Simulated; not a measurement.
# Ag2InLa, a composed functional: a self-consistent calculation at fixed positions

Program: an electronic-structure code (development build), plane waves with its own PAW datasets. The cell matches entry 1509645 of the Crystallography Open Database, at 0.986 times its volume per atom.

## Input

Lengths are in Å, energies in eV and positions fractional. Keys for the starting density, mixing and convergence are left out.

```yaml
crystal:
  lattice:
    - [0.0, 3.561571, 3.561571]
    - [3.561571, 0.0, 3.561571]
    - [3.561571, 3.561571, 0.0]
  atoms:
    - { symbol: Ag, position: [0.25, 0.25, 0.25] }
    - { symbol: Ag, position: [0.75, 0.75, 0.75] }
    - { symbol: In, position: [0.0, 0.0, 0.0] }
    - { symbol: La, position: [0.5, 0.5, 0.5] }
kpoints:
  mp_grid: { grid: [5, 5, 5], shift: [0.0, 0.0, 0.0] }
magnetization:
  spin_polarized: false
scf:
  occupations: { method: fermi_dirac }
  lower_state_search: "off"
hamiltonian:
  pseudopotentials: { kind: paw }
  xc: { exchange: slater, correlation: pbe }
basis:
  ecutwfc: 420
```

## Result

- Free energy: -26224.5586 eV per cell, -6556.1396 eV per atom (its zero depends on the PAW datasets)
- Energy extrapolated to zero smearing: -26224.5301 eV per cell
- Valence electrons: 62
- k-points at the start of the run: 10
- Spin: not polarised

Electrons near each atom are the smooth valence density's integral over a sphere (radii in Å: Ag 1.40, In 1.40, La 1.40). The spheres may overlap, only waves up to 11 Å⁻¹ are summed, and the values aren't ionic charges.

| Atom | Electrons |
|---|---|
| Ag 1 | 18.06 |
| Ag 2 | 18.06 |
| In 3 | 11.42 |
| La 4 | 8.23 |

Long-wave Fourier components of the smooth valence density, as its integral over the cell times exp(-iG·r), in electrons:

| h k l | d, Å | Re | Im |
|---|---|---|---|
| 0 1 0 | 4.112 | 3.36 | 0.00 |
| 1 0 0 | 4.112 | 3.36 | 0.00 |
| 0 0 1 | 4.112 | 3.36 | 0.00 |
| 1 1 1 | 4.112 | 3.36 | 0.00 |
| 1 1 0 | 3.562 | -14.3 | 0.00 |
| 0 1 1 | 3.562 | -14.3 | 0.00 |
| 1 0 1 | 3.562 | -14.3 | 0.00 |
| 1 -1 0 | 2.518 | 30.7 | 0.00 |
| 0 1 -1 | 2.518 | 30.7 | 0.00 |
| 1 0 -1 | 2.518 | 30.7 | 0.00 |
| 1 2 1 | 2.518 | 30.7 | 0.00 |
| 2 1 1 | 2.518 | 30.7 | 0.00 |
| 1 1 2 | 2.518 | 30.7 | 0.00 |
| 1 2 0 | 2.148 | 3.38 | 0.00 |

This state isn't known to be the ground state.
